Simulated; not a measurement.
# Rb2F6Ga, r2SCAN: a self-consistent calculation at fixed positions

Program: an electronic-structure code (development build), plane waves with its own PAW datasets. The cell is a known structure type with other elements put in, at an estimated volume. It was generated, and needn't be a real material.

## Input

Lengths are in Å, energies in eV and positions fractional. Keys for the starting density, mixing and convergence are left out.

```yaml
crystal:
  lattice:
    - [5.858088, 0.0, 0.0]
    - [-2.929044, 5.073255, 0.0]
    - [0.0, 0.0, 4.821347]
  atoms:
    - { symbol: Rb, position: [0.3333, 0.6667, 0.695] }
    - { symbol: Rb, position: [0.6667, 0.3333, 0.305] }
    - { symbol: F, position: [0.144, 0.856, 0.213] }
    - { symbol: F, position: [0.144, 0.288, 0.213] }
    - { symbol: F, position: [0.712, 0.856, 0.213] }
    - { symbol: F, position: [0.856, 0.144, 0.787] }
    - { symbol: F, position: [0.288, 0.144, 0.787] }
    - { symbol: F, position: [0.856, 0.712, 0.787] }
    - { symbol: Ga, position: [0.0, 0.0, 0.0] }
kpoints:
  mp_grid: { grid: [4, 4, 4], shift: [0.0, 0.0, 0.0] }
magnetization:
  spin_polarized: false
scf:
  occupations: { method: fermi_dirac }
  lower_state_search: "off"
hamiltonian:
  pseudopotentials: { kind: paw }
  xc: r2scan
basis:
  ecutwfc: 500
```

## Result

- Free energy: -15210.6237 eV per cell, -1690.0693 eV per atom (its zero depends on the PAW datasets)
- Energy extrapolated to zero smearing: -15210.4748 eV per cell
- Valence electrons: 73
- k-points at the start of the run: 24
- Spin: not polarised

Electrons near each atom are the smooth valence density's integral over a sphere (radii in Å: Rb 1.40, F 0.96, Ga 1.40). The spheres may overlap, only waves up to 11 Å⁻¹ are summed, and the values aren't ionic charges.

| Atom | Electrons |
|---|---|
| Rb 1 | 7.47 |
| Rb 2 | 7.47 |
| F 3 | 6.73 |
| F 4 | 6.73 |
| F 5 | 6.73 |
| F 6 | 6.73 |
| F 7 | 6.73 |
| F 8 | 6.73 |
| Ga 9 | 14.89 |

Long-wave Fourier components of the smooth valence density, as its integral over the cell times exp(-iG·r), in electrons:

| h k l | d, Å | Re | Im |
|---|---|---|---|
| 0 1 0 | 5.073 | 17.4 | 0.00 |
| 1 0 0 | 5.073 | 17.4 | 0.00 |
| 1 -1 0 | 5.073 | 17.4 | 0.00 |
| 0 0 1 | 4.821 | 15.3 | 0.00 |
| 0 1 1 | 3.495 | 12.8 | 0.00 |
| 0 1 -1 | 3.495 | 15.1 | 0.00 |
| 1 0 1 | 3.495 | 15.1 | 0.00 |
| 1 0 -1 | 3.495 | 12.8 | 0.00 |
| 1 -1 1 | 3.495 | 12.8 | 0.00 |
| 1 -1 -1 | 3.495 | 15.1 | 0.00 |
| 1 1 0 | 2.929 | 8.02 | 0.00 |
| 1 -2 0 | 2.929 | 8.02 | 0.00 |
| 2 -1 0 | 2.929 | 8.02 | 0.00 |
| 0 2 0 | 2.537 | -8.55 | 0.00 |

This state isn't known to be the ground state.
